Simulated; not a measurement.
# B2Ce2Au2, PBE: a self-consistent calculation at fixed positions

Program: an electronic-structure code (development build), plane waves with its own PAW datasets. The cell is a known structure type with other elements put in, then strained and with its atoms displaced. It was generated, and needn't be a real material.

## Input

Lengths are in Å, energies in eV and positions fractional. Keys for the starting density, mixing and convergence are left out.

```yaml
crystal:
  lattice:
    - [4.180842, 0.098253, -0.04569]
    - [-2.005332, 3.546106, 0.011658]
    - [-0.080406, -0.022733, 7.23942]
  atoms:
    - { symbol: B, position: [0.338981, 0.671056, 0.775938] }
    - { symbol: B, position: [0.67443, 0.336614, 0.279371] }
    - { symbol: Ce, position: [0.010942, 0.017226, 0.001991] }
    - { symbol: Ce, position: [0.007052, 0.004601, 0.495048] }
    - { symbol: Au, position: [0.325827, 0.660454, 0.236415] }
    - { symbol: Au, position: [0.672378, 0.336393, 0.73093] }
kpoints:
  mp_grid: { grid: [5, 5, 3], shift: [0.0, 0.5, 0.5] }
magnetization:
  spin_polarized: false
scf:
  occupations: { method: fermi_dirac }
  lower_state_search: "off"
hamiltonian:
  pseudopotentials: { kind: paw }
  xc: pbe
basis:
  ecutwfc: 420
```

## Result

- Free energy: -39762.7580 eV per cell, -6627.1263 eV per atom (its zero depends on the PAW datasets)
- Energy extrapolated to zero smearing: -39762.6574 eV per cell
- Valence electrons: 68
- k-points at the start of the run: 38
- Spin: not polarised

Electrons near each atom are the smooth valence density's integral over a sphere (radii in Å: B 1.15, Ce 1.40, Au 1.40). The spheres may overlap, only waves up to 11 Å⁻¹ are summed, and the values aren't ionic charges.

| Atom | Electrons |
|---|---|
| B 1 | 2.50 |
| B 2 | 2.52 |
| Ce 3 | 9.38 |
| Ce 4 | 9.40 |
| Au 5 | 18.08 |
| Au 6 | 18.05 |

Long-wave Fourier components of the smooth valence density, as its integral over the cell times exp(-iG·r), in electrons:

| h k l | d, Å | Re | Im |
|---|---|---|---|
| 0 0 1 | 7.238 | -0.65 | -0.48 |
| 1 0 0 | 3.687 | -2.17 | -0.69 |
| 0 0 2 | 3.619 | -17.6 | -3.99 |
| 0 1 0 | 3.592 | -4.00 | -0.93 |
| 1 -1 0 | 3.539 | -3.69 | 0.23 |
| 1 0 -1 | 3.315 | 19.8 | -2.53 |
| 1 0 1 | 3.256 | -19.2 | -3.39 |
| 0 1 -1 | 3.225 | -18.2 | 2.22 |
| 0 1 1 | 3.211 | 18.5 | 2.35 |
| 1 -1 -1 | 3.199 | -18.2 | 3.21 |
| 1 -1 1 | 3.160 | 18.6 | 2.69 |
| 1 0 -2 | 2.612 | 16.5 | -1.92 |
| 0 1 -2 | 2.557 | 18.2 | -2.36 |
| 1 0 2 | 2.555 | 16.9 | 1.43 |

This state isn't known to be the ground state.
